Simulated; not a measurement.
# S16Cr8Cu8, a composed functional: a self-consistent calculation at fixed positions

Program: an electronic-structure code (development build), plane waves with its own PAW datasets. The cell is strained, with displaced atoms. It was generated, and needn't be a real material.

## Input

Lengths are in Å, energies in eV and positions fractional. Keys for the starting density, mixing and convergence are left out.

```yaml
crystal:
  lattice:
    - [1.697125, 4.97742, -6.24801]
    - [-8.968911, 3.083229, -0.056602]
    - [-0.000538, 3.991687, 6.255678]
  atoms:
    - { symbol: S, position: [0.28173, 0.047188, 0.054842] }
    - { symbol: S, position: [0.522819, 0.323897, 0.290748] }
    - { symbol: S, position: [0.780687, 0.549386, 0.572787] }
    - { symbol: S, position: [0.031935, 0.785738, 0.836968] }
    - { symbol: S, position: [0.936006, 0.210064, 0.710949] }
    - { symbol: S, position: [0.179485, 0.440119, 0.953387] }
    - { symbol: S, position: [0.420595, 0.682167, 0.194129] }
    - { symbol: S, position: [0.704551, 0.943709, 0.501889] }
    - { symbol: Cr, position: [0.167888, 0.018498, 0.798258] }
    - { symbol: Cr, position: [0.386735, 0.282633, 0.016008] }
    - { symbol: Cr, position: [0.664515, 0.542028, 0.237675] }
    - { symbol: Cr, position: [0.953252, 0.801195, 0.542746] }
    - { symbol: Cr, position: [0.795768, 0.171506, 0.378963] }
    - { symbol: Cr, position: [0.067397, 0.398323, 0.648112] }
    - { symbol: Cr, position: [0.279144, 0.679956, 0.8413] }
    - { symbol: Cr, position: [0.556757, 0.919392, 0.106342] }
    - { symbol: S, position: [0.461175, 0.087412, 0.842072] }
    - { symbol: S, position: [0.724388, 0.345639, 0.085476] }
    - { symbol: S, position: [0.984506, 0.614712, 0.356778] }
    - { symbol: S, position: [0.216854, 0.85736, 0.615309] }
    - { symbol: S, position: [0.127275, 0.218885, 0.507894] }
    - { symbol: S, position: [0.379238, 0.461746, 0.736613] }
    - { symbol: S, position: [0.613932, 0.725212, 0.975471] }
    - { symbol: S, position: [0.850575, 0.962455, 0.224342] }
    - { symbol: Cu, position: [0.995375, 0.996096, 0.029478] }
    - { symbol: Cu, position: [0.253505, 0.237309, 0.243875] }
    - { symbol: Cu, position: [0.495355, 0.520742, 0.468298] }
    - { symbol: Cu, position: [0.756538, 0.76442, 0.773827] }
    - { symbol: Cu, position: [0.647599, 0.132557, 0.612975] }
    - { symbol: Cu, position: [0.880323, 0.365845, 0.842058] }
    - { symbol: Cu, position: [0.137263, 0.63087, 0.111305] }
    - { symbol: Cu, position: [0.389985, 0.881684, 0.388004] }
kpoints:
  mp_grid: { grid: [3, 2, 3], shift: [0.5, 0.5, 0.0] }
magnetization:
  spin_polarized: false
scf:
  occupations: { method: fermi_dirac, width: 0.0161 }
  lower_state_search: "off"
hamiltonian:
  pseudopotentials: { kind: paw }
  xc: { exchange: { rpbe: 0.27, b88: 0.73 }, correlation: pbesol }
basis:
  ecutwfc: 420
```

## Result

- Free energy: -94737.8837 eV per cell, -2960.5589 eV per atom (its zero depends on the PAW datasets)
- Energy extrapolated to zero smearing: -94737.8683 eV per cell
- Valence electrons: 360
- k-points at the start of the run: 9
- Spin: not polarised

Electrons near each atom are the smooth valence density's integral over a sphere (radii in Å: S 1.32, Cr 1.40, Cu 1.40). The spheres may overlap, only waves up to 11 Å⁻¹ are summed, and the values aren't ionic charges.

| Atom | Electrons |
|---|---|
| S 1 | 6.02 |
| S 2 | 5.70 |
| S 3 | 5.46 |
| S 4 | 5.96 |
| S 5 | 5.87 |
| S 6 | 5.72 |
| S 7 | 5.60 |
| S 8 | 5.58 |
| Cr 9 | 14.17 |
| Cr 10 | 14.05 |
| Cr 11 | 13.64 |
| Cr 12 | 14.02 |
| Cr 13 | 13.38 |
| Cr 14 | 13.83 |
| Cr 15 | 13.77 |
| Cr 16 | 13.55 |
| S 17 | 5.42 |
| S 18 | 5.32 |
| S 19 | 5.25 |
| S 20 | 5.75 |
| S 21 | 5.38 |
| S 22 | 5.32 |
| S 23 | 5.53 |
| S 24 | 5.49 |
| Cu 25 | 18.63 |
| Cu 26 | 18.60 |
| Cu 27 | 18.73 |
| Cu 28 | 18.83 |
| Cu 29 | 18.59 |
| Cu 30 | 18.94 |
| Cu 31 | 18.72 |
| Cu 32 | 18.22 |

Long-wave Fourier components of the smooth valence density, as the integral over the cell of the density times exp(-iG·r), in electrons:

| h k l | d, Å | Re | Im |
|---|---|---|---|
| 0 1 0 | 9.327 | 6.88 | 2.38 |
| 1 0 0 | 7.729 | 4.19 | -5.30 |
| 0 0 1 | 6.921 | 7.36 | 6.15 |
| 1 0 -1 | 6.257 | 35.3 | -71.2 |
| 1 1 0 | 6.149 | 5.53 | 2.14 |
| 0 1 1 | 6.114 | -1.01 | 4.37 |
| 1 -1 0 | 5.772 | 4.10 | 4.15 |
| 1 -1 -1 | 5.488 | 13.3 | 7.92 |
| 0 1 -1 | 5.131 | 7.27 | 2.42 |
| 1 1 -1 | 4.946 | -9.70 | 5.67 |
| 0 2 0 | 4.663 | -6.33 | 4.19 |
| 1 0 1 | 4.486 | 2.18 | 8.39 |
| 1 1 1 | 4.312 | -9.83 | -3.41 |
| 0 2 1 | 4.240 | -15.7 | -9.70 |

This state isn't known to be the ground state. Spin polarisation was switched off, and a magnetic state may lie much lower.
